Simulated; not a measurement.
# Ta4O10, PBE: a self-consistent calculation at fixed positions

Program: an electronic-structure code (development build), plane waves with its own PAW datasets. The cell is strained, with displaced atoms. It was generated, and needn't be a real material.

## Input

Lengths are in Å, energies in eV and positions fractional. Keys for the starting density, mixing and convergence are left out.

```yaml
crystal:
  lattice:
    - [6.33041258, 2.46440269, -0.00418818]
    - [6.29693012, -2.37620538, -0.0228175]
    - [1.35643935, -0.01116662, -5.31047662]
  atoms:
    - { symbol: Ta, position: [0.37086466, 0.90303187, 0.74020236] }
    - { symbol: Ta, position: [0.09322369, 0.64495171, 0.77228671] }
    - { symbol: Ta, position: [0.60049433, 0.11113609, 0.25727435] }
    - { symbol: Ta, position: [0.88184747, 0.39536197, 0.23383381] }
    - { symbol: O, position: [0.08368385, 0.90453669, 0.7478954] }
    - { symbol: O, position: [0.88945327, 0.09146248, 0.25740759] }
    - { symbol: O, position: [0.41770981, 0.35343, 0.00776543] }
    - { symbol: O, position: [0.67197679, 0.5520078, 0.50834458] }
    - { symbol: O, position: [0.55175655, 0.67221075, 0.99025845] }
    - { symbol: O, position: [0.32891539, 0.44868534, 0.51870719] }
    - { symbol: O, position: [0.74758588, 0.86640098, 0.6511717] }
    - { symbol: O, position: [0.11398523, 0.29063087, 0.85342253] }
    - { symbol: O, position: [0.27682047, 0.12979633, 0.35565329] }
    - { symbol: O, position: [0.88128121, 0.72207252, 0.1428894] }
kpoints:
  mp_grid: { grid: [4, 4, 4], shift: [0.0, 0.0, 0.0] }
magnetization:
  spin_polarized: false
scf:
  occupations: { method: fermi_dirac }
  lower_state_search: "off"
hamiltonian:
  pseudopotentials: { kind: paw }
  xc: pbe
basis:
  ecutwfc: 420
```

## Result

- Free energy: -45413.9587 eV per cell, -3243.8542 eV per atom (its zero depends on the PAW datasets)
- Energy extrapolated to zero smearing: -45413.9587 eV per cell
- Valence electrons: 112
- k-points at the start of the run: 36
- Spin: not polarised

Electrons near each atom are the smooth valence density's integral over a sphere (radii in Å: Ta 1.40, O 0.95). The spheres may overlap, only waves up to 11 Å⁻¹ are summed, and the values aren't ionic charges.

| Atom | Electrons |
|---|---|
| Ta 1 | 12.41 |
| Ta 2 | 13.40 |
| Ta 3 | 12.57 |
| Ta 4 | 12.11 |
| O 5 | 6.04 |
| O 6 | 5.82 |
| O 7 | 6.01 |
| O 8 | 5.91 |
| O 9 | 6.00 |
| O 10 | 5.91 |
| O 11 | 5.86 |
| O 12 | 5.80 |
| O 13 | 5.82 |
| O 14 | 5.85 |

Long-wave Fourier components of the smooth valence density, as its integral over the cell times exp(-iG·r), in electrons:

| h k l | d, Å | Re | Im |
|---|---|---|---|
| 1 1 0 | 6.113 | -10.0 | 2.04 |
| 0 0 1 | 5.307 | 1.11 | 1.25 |
| 1 1 1 | 4.619 | -0.77 | 2.33 |
| 1 0 0 | 4.524 | 1.69 | -0.15 |
| 0 1 0 | 4.477 | -0.43 | 1.73 |
| 0 1 1 | 3.602 | -27.3 | 1.56 |
| 1 0 1 | 3.598 | 25.0 | 1.72 |
| 1 1 -1 | 3.589 | -0.87 | -1.21 |
| 1 0 -1 | 3.307 | -18.6 | -2.95 |
| 0 1 -1 | 3.267 | 19.1 | 0.47 |
| 2 1 0 | 3.142 | 3.25 | 1.67 |
| 1 2 0 | 3.094 | 1.13 | 2.43 |
| 2 2 0 | 3.057 | -27.9 | 1.28 |
| 2 2 1 | 2.991 | -2.11 | -2.43 |

This state isn't known to be the ground state.
